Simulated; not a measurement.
# Si4O8, a composed functional: a self-consistent calculation at fixed positions

Program: an electronic-structure code (development build), plane waves with its own PAW datasets. The cell matches entry 9006967 of the Crystallography Open Database, at 1.036 times its volume per atom.

## Input

Lengths are in Å, energies in eV and positions fractional. Keys for the starting density, mixing and convergence are left out.

```yaml
crystal:
  lattice:
    - [4.43069292, 2.5355546, 0.0]
    - [4.43069292, -2.5355546, 0.0]
    - [0.04099757, 0.0, -8.31407686]
  atoms:
    - { symbol: Si, position: [0.7248, 0.627, 0.3155] }
    - { symbol: Si, position: [0.2752, 0.373, 0.8155] }
    - { symbol: Si, position: [0.6037, 0.7107, 0.6902] }
    - { symbol: Si, position: [0.3963, 0.2893, 0.1902] }
    - { symbol: O, position: [0.3287, 0.3413, 0.0031] }
    - { symbol: O, position: [0.6713, 0.6587, 0.5031] }
    - { symbol: O, position: [0.4125, 0.5615, 0.7463] }
    - { symbol: O, position: [0.5875, 0.4385, 0.2463] }
    - { symbol: O, position: [0.5792, 0.936, 0.2245] }
    - { symbol: O, position: [0.4208, 0.064, 0.7245] }
    - { symbol: O, position: [0.9157, 0.5681, 0.7853] }
    - { symbol: O, position: [0.0843, 0.4319, 0.2853] }
kpoints:
  mp_grid: { grid: [4, 4, 2], shift: [0.0, 0.0, 0.5] }
magnetization:
  spin_polarized: false
scf:
  occupations: { method: fermi_dirac }
  lower_state_search: "off"
hamiltonian:
  pseudopotentials: { kind: paw }
  xc: { exchange: { rpw86: 0.64, pbe: 0.36 }, correlation: vwn5 }
basis:
  ecutwfc: 420
```

## Result

- Free energy: -7278.3080 eV per cell, -606.5257 eV per atom (its zero depends on the PAW datasets)
- Energy extrapolated to zero smearing: -7278.3080 eV per cell
- Valence electrons: 64
- k-points at the start of the run: 16
- Spin: not polarised

Electrons near each atom are the smooth valence density's integral over a sphere (radii in Å: Si 1.40, O 0.95). The spheres may overlap, only waves up to 11 Å⁻¹ are summed, and the values aren't ionic charges.

| Atom | Electrons |
|---|---|
| Si 1 | 8.11 |
| Si 2 | 8.11 |
| Si 3 | 7.91 |
| Si 4 | 7.91 |
| O 5 | 6.07 |
| O 6 | 6.08 |
| O 7 | 6.10 |
| O 8 | 6.09 |
| O 9 | 6.10 |
| O 10 | 6.09 |
| O 11 | 6.06 |
| O 12 | 6.06 |

Long-wave Fourier components of the smooth valence density, as its integral over the cell times exp(-iG·r), in electrons:

| h k l | d, Å | Re | Im |
|---|---|---|---|
| 1 1 0 | 4.431 | -19.8 | 0.00 |
| 0 1 0 | 4.401 | -19.3 | 0.00 |
| 1 0 0 | 4.401 | -18.0 | 0.00 |
| 0 0 2 | 4.157 | -24.5 | 0.48 |
| 1 1 1 | 3.918 | 0.84 | 11.0 |
| 1 1 -1 | 3.902 | -0.84 | 11.0 |
| 0 1 1 | 3.894 | -5.05 | -9.16 |
| 1 0 1 | 3.894 | 6.07 | -8.93 |
| 0 1 -1 | 3.886 | 5.04 | -9.14 |
| 1 0 -1 | 3.886 | -6.06 | -8.92 |
| 1 1 2 | 3.039 | 4.69 | -1.59 |
| 0 1 2 | 3.026 | 4.18 | -6.32 |
| 1 0 2 | 3.026 | 5.18 | 7.26 |
| 1 1 -2 | 3.024 | 4.67 | 1.58 |

This state isn't known to be the ground state.
